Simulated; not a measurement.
# LiAg2In, a composed functional: a self-consistent calculation at fixed positions

Program: an electronic-structure code (development build), plane waves with its own PAW datasets. The cell is a known structure type with other elements put in, at an estimated volume, with no exact symmetry. It was generated, and needn't be a real material.

## Input

Lengths are in Å, energies in eV and positions fractional. Keys for the starting density, mixing and convergence are left out.

```yaml
crystal:
  lattice:
    - [-0.02664247, 3.34015556, 3.37876581]
    - [3.19616284, 0.09796311, 3.25416023]
    - [3.22941863, 3.24880577, 0.06470732]
  atoms:
    - { symbol: Li, position: [0.066866, 0.992493, 0.990422] }
    - { symbol: Ag, position: [0.339906, 0.186358, 0.24823] }
    - { symbol: Ag, position: [0.790772, 0.798707, 0.658273] }
    - { symbol: In, position: [0.467006, 0.573954, 0.542457] }
kpoints:
  mp_grid: { grid: [5, 5, 5], shift: [0.0, 0.5, 0.0] }
magnetization:
  spin_polarized: false
scf:
  occupations: { method: fermi_dirac }
  lower_state_search: "off"
hamiltonian:
  pseudopotentials: { kind: paw }
  xc: { exchange: { rpw86: 0.26, b88: 0.74 }, correlation: pbe }
basis:
  ecutwfc: 420
```

## Result

- Free energy: -21061.3377 eV per cell, -5265.3344 eV per atom (its zero depends on the PAW datasets)
- Energy extrapolated to zero smearing: -21061.3119 eV per cell
- Valence electrons: 54
- k-points at the start of the run: 63
- Spin: not polarised

Electrons near each atom are the smooth valence density's integral over a sphere (radii in Å: Li 1.40, Ag 1.40, In 1.40). The spheres may overlap, only waves up to 11 Å⁻¹ are summed, and the values aren't ionic charges.

| Atom | Electrons |
|---|---|
| Li 1 | 2.86 |
| Ag 2 | 18.34 |
| Ag 3 | 18.19 |
| In 4 | 11.85 |

Long-wave Fourier components of the smooth valence density, as the integral over the cell of the density times exp(-iG·r), in electrons:

| h k l | d, Å | Re | Im |
|---|---|---|---|
| 1 0 0 | 3.846 | -11.1 | -0.94 |
| 1 1 1 | 3.805 | -3.36 | 3.69 |
| 0 0 1 | 3.707 | -14.2 | 0.13 |
| 0 1 0 | 3.656 | 4.10 | 4.53 |
| 1 1 0 | 3.280 | -14.9 | 6.56 |
| 1 0 1 | 3.241 | -14.1 | 1.64 |
| 0 1 1 | 3.226 | -17.0 | -14.1 |
| 2 1 1 | 2.375 | 24.5 | -12.1 |
| 1 0 -1 | 2.321 | 21.6 | -10.9 |
| 1 1 2 | 2.290 | 23.4 | -0.33 |
| 1 -1 0 | 2.283 | 21.2 | -4.79 |
| 1 2 1 | 2.279 | 23.5 | -5.50 |
| 0 1 -1 | 2.241 | 21.9 | -4.87 |
| 2 1 0 | 2.015 | -4.27 | -0.28 |

This state isn't known to be the ground state.
